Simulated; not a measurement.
# Sb2YbZn2, r2SCAN: a self-consistent calculation at fixed positions

Program: an electronic-structure code (development build), plane waves with its own PAW datasets. The cell is a known structure type with other elements put in, at an estimated volume. It was generated, and needn't be a real material.

## Input

Lengths are in Å, energies in eV and positions fractional. Keys for the starting density, mixing and convergence are left out.

```yaml
crystal:
  lattice:
    - [4.661089, 0.0, 0.0]
    - [-2.330544, 4.036623, 0.0]
    - [0.0, 0.0, 7.557981]
  atoms:
    - { symbol: Sb, position: [0.6667, 0.3333, 0.24529] }
    - { symbol: Sb, position: [0.3333, 0.6667, 0.75471] }
    - { symbol: Yb, position: [0.0, 0.0, 0.0] }
    - { symbol: Zn, position: [0.6667, 0.3333, 0.6317] }
    - { symbol: Zn, position: [0.3333, 0.6667, 0.3683] }
kpoints:
  mp_grid: { grid: [5, 5, 3], shift: [0.0, 0.0, 0.5] }
magnetization:
  spin_polarized: false
scf:
  occupations: { method: fermi_dirac }
  lower_state_search: standard
hamiltonian:
  pseudopotentials: { kind: paw }
  xc: r2scan
basis:
  ecutwfc: 500
```

## Result

- Free energy: -33457.7641 eV per cell, -6691.5528 eV per atom (its zero depends on the PAW datasets)
- Energy extrapolated to zero smearing: -33457.7150 eV per cell
- Valence electrons: 78
- k-points at the start of the run: 24
- Spin: not polarised

Electrons near each atom are the smooth valence density's integral over a sphere (radii in Å: Sb 1.40, Yb 1.40, Zn 1.40). The spheres may overlap, only waves up to 11 Å⁻¹ are summed, and the values aren't ionic charges.

| Atom | Electrons |
|---|---|
| Sb 1 | 13.17 |
| Sb 2 | 13.17 |
| Yb 3 | 21.95 |
| Zn 4 | 10.94 |
| Zn 5 | 10.94 |

Long-wave Fourier components of the smooth valence density, as its integral over the cell times exp(-iG·r), in electrons:

| h k l | d, Å | Re | Im |
|---|---|---|---|
| 0 0 1 | 7.558 | 7.84 | 0.00 |
| 1 0 0 | 4.037 | -1.69 | 0.00 |
| 0 1 0 | 4.037 | -1.69 | 0.00 |
| 1 -1 0 | 4.037 | -1.71 | 0.00 |
| 0 0 2 | 3.779 | -4.20 | 0.00 |
| 1 0 1 | 3.561 | 29.7 | 0.00 |
| 1 0 -1 | 3.561 | 17.9 | 0.00 |
| 0 1 1 | 3.561 | 17.9 | 0.00 |
| 0 1 -1 | 3.561 | 29.7 | 0.00 |
| 1 -1 1 | 3.561 | 17.9 | 0.00 |
| 1 -1 -1 | 3.561 | 29.7 | 0.00 |
| 0 1 2 | 2.759 | 9.88 | 0.00 |
| 0 1 -2 | 2.759 | 39.3 | 0.00 |
| 1 0 2 | 2.759 | 39.3 | 0.00 |

This state isn't known to be the ground state.
